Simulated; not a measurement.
# Cr4B2, PBE0: a self-consistent calculation at fixed positions

Program: an electronic-structure code (development build), plane waves with its own PAW datasets. The cell matches entry 1009055 of the Crystallography Open Database, at 0.979 times its volume per atom.

## Input

Lengths are in Å, energies in eV and positions fractional. Keys for the starting density, mixing and convergence are left out.

```yaml
crystal:
  lattice:
    - [-2.574226, 2.574226, 2.142789]
    - [2.574226, -2.574226, 2.142789]
    - [2.574226, 2.574226, -2.142789]
  atoms:
    - { symbol: Cr, position: [0.667, 0.167, 0.834] }
    - { symbol: Cr, position: [0.167, 0.333, 0.5] }
    - { symbol: Cr, position: [0.333, 0.833, 0.166] }
    - { symbol: Cr, position: [0.833, 0.667, 0.5] }
    - { symbol: B, position: [0.25, 0.25, 0.0] }
    - { symbol: B, position: [0.75, 0.75, 0.0] }
kpoints:
  mp_grid: { grid: [3, 3, 3], shift: [0, 0, 0] }
magnetization:
  spin_polarized: false
scf:
  occupations: { method: gaussian, width: 0.1431 }
hamiltonian:
  pseudopotentials: { kind: paw }
  xc: pbe0
basis:
  ecutwfc: 420
```

## Result

The hybrid ran on the mesh above. Its free energy and density were then corrected to a 6×6×5 mesh, by adding the change that a PBE run showed between the two meshes.

- Free energy: -13817.6514 eV per cell, -2302.9419 eV per atom (its zero depends on the PAW datasets)
- Valence electrons: 62
- k-points at the start of the run: 6
- Spin: not polarised

Electrons near each atom are the smooth valence density's integral over a sphere (radii in Å: Cr 1.40, B 1.15). The spheres may overlap, only waves up to 11 Å⁻¹ are summed, and the values aren't ionic charges.

| Atom | Electrons |
|---|---|
| Cr 1 | 14.16 |
| Cr 2 | 14.16 |
| Cr 3 | 14.16 |
| Cr 4 | 14.16 |
| B 5 | 3.26 |
| B 6 | 3.26 |

Long-wave Fourier components of the smooth valence density, as its integral over the cell times exp(-iG·r), in electrons:

| h k l | d, Å | Re | Im |
|---|---|---|---|
| 0 0 1 | 3.640 | -6.96 | 0.00 |
| 1 -1 0 | 3.640 | -6.96 | 0.00 |
| 1 -1 1 | 2.574 | -14.7 | 0.00 |
| 1 -1 -1 | 2.574 | -14.7 | 0.00 |
| 1 1 -1 | 2.143 | 26.6 | 0.00 |
| 0 1 1 | 2.028 | 19.7 | 0.00 |
| 0 1 -2 | 2.028 | -19.7 | 0.00 |
| 1 0 1 | 2.028 | -19.7 | 0.00 |
| 1 0 -2 | 2.028 | 19.7 | 0.00 |
| 1 -2 0 | 2.028 | -19.7 | 0.00 |
| 1 -2 1 | 2.028 | 19.7 | 0.00 |
| 2 -1 0 | 2.028 | 19.7 | 0.00 |
| 2 -1 -1 | 2.028 | -19.7 | 0.00 |
| 0 2 -1 | 1.847 | -6.65 | 0.00 |

This state isn't known to be the ground state.
